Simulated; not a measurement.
# Ge4Ce2, r2SCAN: a self-consistent calculation at fixed positions

Program: an electronic-structure code (development build), plane waves with its own PAW datasets. The cell is strained, with displaced atoms. It was generated, and needn't be a real material.

## Input

Lengths are in Å, energies in eV and positions fractional. Keys for the starting density, mixing and convergence are left out.

```yaml
crystal:
  lattice:
    - [0.138886, 4.124946, -0.002249]
    - [4.177274, 0.138886, 0.017441]
    - [2.128703, 2.135704, -7.047863]
  atoms:
    - { symbol: Ge, position: [0.423843, 0.441433, 0.174229] }
    - { symbol: Ge, position: [0.190819, 0.601258, 0.658221] }
    - { symbol: Ge, position: [0.30761, 0.861922, 0.326643] }
    - { symbol: Ge, position: [0.568327, 0.627555, 0.831963] }
    - { symbol: Ce, position: [0.956081, 0.037455, 0.005663] }
    - { symbol: Ce, position: [0.769454, 0.300369, 0.474592] }
kpoints:
  mp_grid: { grid: [5, 5, 3], shift: [0.0, 0.0, 0.0] }
magnetization:
  spin_polarized: false
scf:
  occupations: { method: fermi_dirac }
  lower_state_search: standard
hamiltonian:
  pseudopotentials: { kind: paw }
  xc: r2scan
basis:
  ecutwfc: 500
```

## Result

- Free energy: -30393.6785 eV per cell, -5065.6131 eV per atom (its zero depends on the PAW datasets)
- Energy extrapolated to zero smearing: -30393.5267 eV per cell
- Valence electrons: 80
- k-points at the start of the run: 38
- Spin: not polarised

Electrons near each atom are the smooth valence density's integral over a sphere (radii in Å: Ge 1.40, Ce 1.40). The spheres may overlap, only waves up to 11 Å⁻¹ are summed, and the values aren't ionic charges.

| Atom | Electrons |
|---|---|
| Ge 1 | 13.46 |
| Ge 2 | 13.33 |
| Ge 3 | 13.43 |
| Ge 4 | 13.26 |
| Ce 5 | 9.41 |
| Ce 6 | 9.44 |

Long-wave Fourier components of the smooth valence density, as the integral over the cell of the density times exp(-iG·r), in electrons:

| h k l | d, Å | Re | Im |
|---|---|---|---|
| 0 0 1 | 7.055 | -0.63 | -2.81 |
| 0 1 0 | 4.008 | -15.5 | 11.1 |
| 0 1 1 | 3.990 | -8.00 | -12.0 |
| 1 0 1 | 3.955 | -12.2 | 12.1 |
| 1 0 0 | 3.951 | -12.6 | -12.8 |
| 0 0 2 | 3.528 | -10.7 | 0.91 |
| 0 1 -1 | 3.133 | 8.34 | 8.64 |
| 0 1 2 | 3.107 | 3.18 | -0.33 |
| 1 0 2 | 3.101 | 5.90 | 8.46 |
| 1 0 -1 | 3.096 | 2.45 | 0.17 |
| 1 1 1 | 3.033 | 0.22 | -6.07 |
| 1 -1 0 | 2.837 | 0.84 | 7.54 |
| 1 1 0 | 2.792 | 23.7 | -2.49 |
| 1 1 2 | 2.782 | 27.2 | 0.01 |

This state isn't known to be the ground state. Spin polarisation was switched off, and a magnetic state may lie much lower.
